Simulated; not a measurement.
# NiCa2TeO6, r2SCAN: a self-consistent calculation at fixed positions

Program: an electronic-structure code (development build), plane waves with its own PAW datasets. The cell is a known structure type with other elements put in, at an estimated volume. It was generated, and needn't be a real material.

## Input

Lengths are in Å, energies in eV and positions fractional. Keys for the starting density, mixing and convergence are left out.

```yaml
crystal:
  lattice:
    - [2.75599715, 1.59117304, 4.49904607]
    - [-2.75599715, 1.59117304, 4.49904607]
    - [0.0, -3.18235508, 4.49904607]
  atoms:
    - { symbol: Ni, position: [0.0, 0.0, 0.0] }
    - { symbol: Ca, position: [0.25004, 0.25004, 0.25004] }
    - { symbol: Ca, position: [0.74996, 0.74996, 0.74996] }
    - { symbol: Te, position: [0.5, 0.5, 0.5] }
    - { symbol: O, position: [0.7347, 0.7347, 0.2654] }
    - { symbol: O, position: [0.2654, 0.7347, 0.7347] }
    - { symbol: O, position: [0.7347, 0.2654, 0.7347] }
    - { symbol: O, position: [0.7346, 0.2653, 0.2653] }
    - { symbol: O, position: [0.2653, 0.2653, 0.7346] }
    - { symbol: O, position: [0.2653, 0.7346, 0.2653] }
kpoints:
  mp_grid: { grid: [4, 4, 4], shift: [0.0, 0.0, 0.0] }
magnetization:
  spin_polarized: false
scf:
  occupations: { method: fermi_dirac, width: 0.0698 }
  lower_state_search: "off"
hamiltonian:
  pseudopotentials: { kind: paw }
  xc: r2scan
basis:
  ecutwfc: 500
```

## Result

- Free energy: -19897.5507 eV per cell, -1989.7551 eV per atom (its zero depends on the PAW datasets)
- Energy extrapolated to zero smearing: -19897.5186 eV per cell
- Valence electrons: 90
- k-points at the start of the run: 13
- Spin: not polarised

Electrons near each atom are the smooth valence density's integral over a sphere (radii in Å: Ni 1.38, Ca 1.40, Te 1.40, O 0.95). The spheres may overlap, only waves up to 11 Å⁻¹ are summed, and the values aren't ionic charges.

| Atom | Electrons |
|---|---|
| Ni 1 | 17.62 |
| Ca 2 | 8.28 |
| Ca 3 | 8.28 |
| Te 4 | 16.50 |
| O 5 | 5.86 |
| O 6 | 5.86 |
| O 7 | 5.86 |
| O 8 | 5.86 |
| O 9 | 5.86 |
| O 10 | 5.86 |

Long-wave Fourier components of the smooth valence density, as its integral over the cell times exp(-iG·r), in electrons:

| h k l | d, Å | Re | Im |
|---|---|---|---|
| 0 1 0 | 4.500 | 0.54 | 0.00 |
| 1 0 0 | 4.500 | 0.54 | 0.00 |
| 0 0 1 | 4.500 | 0.54 | 0.00 |
| 1 1 1 | 4.499 | 0.58 | 0.00 |
| 0 1 1 | 3.897 | 23.0 | 0.00 |
| 1 0 1 | 3.897 | 23.0 | 0.00 |
| 1 1 0 | 3.897 | 23.0 | 0.00 |
| 1 -1 0 | 2.756 | 23.5 | 0.00 |
| 0 1 -1 | 2.756 | 23.5 | 0.00 |
| 1 0 -1 | 2.756 | 23.5 | 0.00 |
| 1 1 2 | 2.755 | 23.5 | 0.00 |
| 1 2 1 | 2.755 | 23.5 | 0.00 |
| 2 1 1 | 2.755 | 23.5 | 0.00 |
| 1 -1 1 | 2.350 | 5.23 | 0.00 |

This state isn't known to be the ground state.
